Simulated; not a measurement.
# TeNi3O6, PBE: a self-consistent calculation at fixed positions

Program: an electronic-structure code (development build), plane waves with its own PAW datasets. The cell is disordered. It was generated, and needn't be a real material.

## Input

Lengths are in Å, energies in eV and positions fractional. Keys for the starting density, mixing and convergence are left out.

```yaml
crystal:
  lattice:
    - [5.386691, 0.926239, -0.009043]
    - [0.521089, 4.495405, -0.742698]
    - [0.078561, -0.200288, 4.760774]
  atoms:
    - { symbol: Te, position: [0.717867, 0.939991, 0.54209] }
    - { symbol: Ni, position: [0.992779, 0.034552, 0.055839] }
    - { symbol: Ni, position: [0.693345, 0.550573, 0.93741] }
    - { symbol: O, position: [0.305421, 0.46087, 0.536207] }
    - { symbol: O, position: [0.106307, 0.521692, 0.867928] }
    - { symbol: O, position: [0.363767, 0.427715, 0.111581] }
    - { symbol: Ni, position: [0.211365, 0.972279, 0.540627] }
    - { symbol: O, position: [0.424998, 0.0176, 0.939429] }
    - { symbol: O, position: [0.867207, 0.358518, 0.48688] }
    - { symbol: O, position: [0.035395, 0.530114, 0.260779] }
kpoints:
  mp_grid: { grid: [4, 4, 4], shift: [0.0, 0.5, 0.0] }
magnetization:
  spin_polarized: false
scf:
  occupations: { method: fermi_dirac }
  lower_state_search: "off"
hamiltonian:
  pseudopotentials: { kind: paw }
  xc: pbe
basis:
  ecutwfc: 420
```

## Result

- Free energy: -27880.4972 eV per cell, -2788.0497 eV per atom (its zero depends on the PAW datasets)
- Energy extrapolated to zero smearing: -27880.3204 eV per cell
- Valence electrons: 106
- k-points at the start of the run: 32
- Spin: not polarised

Electrons near each atom are the smooth valence density's integral over a sphere (radii in Å: Te 1.40, Ni 1.38, O 0.95). The spheres may overlap, only waves up to 11 Å⁻¹ are summed, and the values aren't ionic charges.

| Atom | Electrons |
|---|---|
| Te 1 | 13.89 |
| Ni 2 | 17.27 |
| Ni 3 | 17.25 |
| O 4 | 5.34 |
| O 5 | 5.37 |
| O 6 | 5.31 |
| Ni 7 | 17.29 |
| O 8 | 5.41 |
| O 9 | 5.48 |
| O 10 | 5.41 |

Long-wave Fourier components of the smooth valence density, as its integral over the cell times exp(-iG·r), in electrons:

| h k l | d, Å | Re | Im |
|---|---|---|---|
| 1 0 0 | 5.238 | 14.7 | 0.77 |
| 0 0 1 | 4.658 | 3.92 | 5.85 |
| 0 1 0 | 4.305 | 8.95 | 2.14 |
| 1 1 0 | 3.920 | 5.37 | -13.4 |
| 1 0 1 | 3.603 | -1.28 | 2.49 |
| 0 1 -1 | 3.559 | -11.6 | -2.64 |
| 1 0 -1 | 3.369 | 4.95 | 19.5 |
| 1 1 -1 | 3.234 | 0.08 | -1.82 |
| 1 -1 0 | 2.939 | 14.4 | -6.08 |
| 0 1 1 | 2.873 | -19.6 | -0.98 |
| 1 1 1 | 2.809 | 13.2 | -10.6 |
| 1 -1 1 | 2.720 | 22.0 | -6.64 |
| 2 0 0 | 2.619 | -12.8 | -8.17 |
| 2 1 0 | 2.590 | 16.4 | -8.09 |

This state isn't known to be the ground state.
